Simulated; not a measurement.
# Si2Ag2Sr, a composed functional: a self-consistent calculation at fixed positions

Program: an electronic-structure code (development build), plane waves with its own PAW datasets. The cell is strained, with displaced atoms. It was generated, and needn't be a real material.

## Input

Lengths are in Å, energies in eV and positions fractional. Keys for the starting density, mixing and convergence are left out.

```yaml
crystal:
  lattice:
    - [-0.072352, 4.180989, 0.030891]
    - [4.238492, -0.072352, -0.055954]
    - [2.15001, 2.017363, -5.359136]
  atoms:
    - { symbol: Si, position: [0.400711, 0.399313, 0.225306] }
    - { symbol: Si, position: [0.595673, 0.607835, 0.774954] }
    - { symbol: Ag, position: [0.729346, 0.221789, 0.513886] }
    - { symbol: Ag, position: [0.245602, 0.761361, 0.503906] }
    - { symbol: Sr, position: [0.019176, 0.99701, 0.995393] }
kpoints:
  mp_grid: { grid: [5, 5, 4], shift: [0.0, 0.5, 0.0] }
magnetization:
  spin_polarized: false
scf:
  occupations: { method: fermi_dirac }
  lower_state_search: "off"
hamiltonian:
  pseudopotentials: { kind: paw }
  xc:
    exchange: { pbe: { weight: 1.0, kappa: 1.12, mu: 0.22 } }
    correlation: pbe
basis:
  ecutwfc: 420
```

## Result

- Free energy: -20015.4588 eV per cell, -4003.0918 eV per atom (its zero depends on the PAW datasets)
- Energy extrapolated to zero smearing: -20015.4374 eV per cell
- Valence electrons: 56
- k-points at the start of the run: 51
- Spin: not polarised

Electrons near each atom are the smooth valence density's integral over a sphere (radii in Å: Si 1.40, Ag 1.40, Sr 1.40). The spheres may overlap, only waves up to 11 Å⁻¹ are summed, and the values aren't ionic charges.

| Atom | Electrons |
|---|---|
| Si 1 | 3.43 |
| Si 2 | 3.52 |
| Ag 3 | 18.30 |
| Ag 4 | 18.29 |
| Sr 5 | 8.14 |

Long-wave Fourier components of the smooth valence density, as its integral over the cell times exp(-iG·r), in electrons:

| h k l | d, Å | Re | Im |
|---|---|---|---|
| 0 0 1 | 5.345 | -24.6 | 2.07 |
| 0 1 1 | 3.972 | 0.52 | 0.37 |
| 1 0 0 | 3.910 | 1.37 | -0.89 |
| 0 1 0 | 3.904 | 6.67 | 0.38 |
| 1 0 1 | 3.874 | 3.94 | -0.57 |
| 1 -1 0 | 3.027 | -18.5 | -1.22 |
| 1 1 1 | 2.925 | -18.1 | -2.21 |
| 0 1 2 | 2.761 | 6.51 | 0.21 |
| 1 0 -1 | 2.730 | 6.62 | -0.34 |
| 1 0 2 | 2.693 | 5.14 | -0.26 |
| 0 1 -1 | 2.693 | 1.10 | -0.45 |
| 0 0 2 | 2.672 | 25.3 | -2.33 |
| 1 -1 -1 | 2.666 | 27.0 | 1.22 |
| 1 -1 1 | 2.603 | 26.2 | -1.08 |

This state isn't known to be the ground state.
